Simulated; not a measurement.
# Be4Ag2, revPBE: a self-consistent calculation at fixed positions

Program: an electronic-structure code (development build), plane waves with its own PAW datasets. The cell is a crystal's, with a point defect. It was generated, and needn't be a real material.

## Input

Lengths are in Å, energies in eV and positions fractional. Keys for the starting density, mixing and convergence are left out.

```yaml
crystal:
  lattice:
    - [0.138757, 3.154811, 3.202828]
    - [3.268993, 0.008793, 3.332792]
    - [3.254883, 3.270664, 0.022904]
  atoms:
    - { symbol: Be, position: [0.999966, 0.000996, 0.995842] }
    - { symbol: Ag, position: [0.247601, 0.255622, 0.257566] }
    - { symbol: Ag, position: [0.628142, 0.618557, 0.618046] }
    - { symbol: Be, position: [0.117494, 0.631744, 0.616852] }
    - { symbol: Be, position: [0.61949, 0.629894, 0.127353] }
    - { symbol: Be, position: [0.63368, 0.132438, 0.621138] }
kpoints:
  mp_grid: { grid: [5, 5, 5], shift: [0.0, 0.0, 0.0] }
magnetization:
  spin_polarized: false
scf:
  occupations: { method: fermi_dirac }
  lower_state_search: "off"
hamiltonian:
  pseudopotentials: { kind: paw }
  xc: revpbe
basis:
  ecutwfc: 420
```

## Result

- Free energy: -15564.5117 eV per cell, -2594.0853 eV per atom (its zero depends on the PAW datasets)
- Energy extrapolated to zero smearing: -15564.4968 eV per cell
- Valence electrons: 46
- k-points at the start of the run: 63
- Spin: not polarised

Electrons near each atom are the smooth valence density's integral over a sphere (radii in Å: Be 1.31, Ag 1.40). The spheres may overlap, only waves up to 11 Å⁻¹ are summed, and the values aren't ionic charges.

| Atom | Electrons |
|---|---|
| Be 1 | 1.64 |
| Ag 2 | 18.34 |
| Ag 3 | 18.70 |
| Be 4 | 2.30 |
| Be 5 | 2.19 |
| Be 6 | 2.18 |

Long-wave Fourier components of the smooth valence density, as its integral over the cell times exp(-iG·r), in electrons:

| h k l | d, Å | Re | Im |
|---|---|---|---|
| 1 1 1 | 3.781 | 9.36 | 23.4 |
| 0 1 0 | 3.765 | -10.9 | -3.97 |
| 0 0 1 | 3.745 | -11.2 | -4.04 |
| 1 0 0 | 3.569 | -9.30 | -3.28 |
| 1 1 0 | 3.252 | -12.3 | -12.3 |
| 1 0 1 | 3.205 | -12.4 | -12.0 |
| 0 1 1 | 3.188 | -11.3 | -11.3 |
| 1 2 1 | 2.334 | 0.47 | -2.06 |
| 0 1 -1 | 2.323 | 20.0 | 0.08 |
| 1 1 2 | 2.307 | 0.42 | -2.19 |
| 2 1 1 | 2.244 | 0.35 | -0.98 |
| 1 0 -1 | 2.224 | 19.0 | -0.04 |
| 1 -1 0 | 2.216 | 18.9 | -0.10 |
| 1 2 0 | 1.993 | 5.89 | 14.4 |

This state isn't known to be the ground state.
